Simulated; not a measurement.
# Li2S2O6F2, a composed functional: a self-consistent calculation at fixed positions

Program: an electronic-structure code (development build), plane waves with its own PAW datasets. The cell is strained, with displaced atoms. It was generated, and needn't be a real material.

## Input

Lengths are in Å, energies in eV and positions fractional. Keys for the starting density, mixing and convergence are left out.

```yaml
crystal:
  lattice:
    - [4.376289, 3.781309, 0.024429]
    - [4.374523, -3.779331, -0.089882]
    - [0.038168, -0.074707, -4.962913]
  atoms:
    - { symbol: Li, position: [0.203263, 0.803694, 0.006064] }
    - { symbol: Li, position: [0.78843, 0.200038, 0.006441] }
    - { symbol: S, position: [0.284255, 0.290222, 0.723755] }
    - { symbol: S, position: [0.717817, 0.717509, 0.26891] }
    - { symbol: O, position: [0.518853, 0.210895, 0.775256] }
    - { symbol: O, position: [0.787342, 0.476684, 0.209189] }
    - { symbol: O, position: [0.456689, 0.788343, 0.221025] }
    - { symbol: O, position: [0.211367, 0.544399, 0.786935] }
    - { symbol: F, position: [0.277928, 0.266224, 0.418147] }
    - { symbol: F, position: [0.735662, 0.716328, 0.596224] }
    - { symbol: O, position: [0.132128, 0.128821, 0.831183] }
    - { symbol: O, position: [0.869966, 0.867783, 0.189097] }
kpoints:
  mp_grid: { grid: [3, 3, 4], shift: [0.5, 0.0, 0.0] }
magnetization:
  spin_polarized: false
scf:
  occupations: { method: methfessel_paxton, width: 0.0125 }
  lower_state_search: "off"
hamiltonian:
  pseudopotentials: { kind: paw }
  xc: { exchange: { slater: 0.62, pbe: 0.38 }, correlation: vwn5 }
basis:
  ecutwfc: 420
```

## Result

- Free energy: -7167.9114 eV per cell, -597.3260 eV per atom (its zero depends on the PAW datasets)
- Energy extrapolated to zero smearing: -7167.9114 eV per cell
- Valence electrons: 68
- k-points at the start of the run: 19
- Spin: not polarised

Electrons near each atom are the smooth valence density's integral over a sphere (radii in Å: Li 1.40, S 1.32, O 0.95, F 0.96). The spheres may overlap, only waves up to 11 Å⁻¹ are summed, and the values aren't ionic charges.

| Atom | Electrons |
|---|---|
| Li 1 | 3.64 |
| Li 2 | 3.22 |
| S 3 | 10.35 |
| S 4 | 10.08 |
| O 5 | 6.07 |
| O 6 | 5.98 |
| O 7 | 5.86 |
| O 8 | 5.86 |
| F 9 | 6.84 |
| F 10 | 6.76 |
| O 11 | 5.95 |
| O 12 | 6.07 |

Long-wave Fourier components of the smooth valence density, as its integral over the cell times exp(-iG·r), in electrons:

| h k l | d, Å | Re | Im |
|---|---|---|---|
| 1 0 0 | 5.722 | -3.03 | -0.81 |
| 0 1 0 | 5.718 | -3.12 | 0.78 |
| 0 0 1 | 4.961 | 1.89 | 0.12 |
| 1 1 0 | 4.375 | -15.5 | 0.02 |
| 0 1 1 | 3.809 | 18.0 | -0.27 |
| 1 -1 0 | 3.779 | 15.9 | -1.98 |
| 1 0 -1 | 3.772 | -9.50 | 0.07 |
| 1 0 1 | 3.724 | 18.2 | -0.35 |
| 0 1 -1 | 3.688 | -9.70 | 0.84 |
| 1 1 1 | 3.306 | 2.62 | -1.34 |
| 1 1 -1 | 3.257 | 23.4 | -0.19 |
| 1 -1 -1 | 3.051 | -10.9 | 0.30 |
| 1 -1 1 | 2.963 | -10.1 | 0.86 |
| 2 0 0 | 2.861 | -17.2 | 1.98 |

This state isn't known to be the ground state.
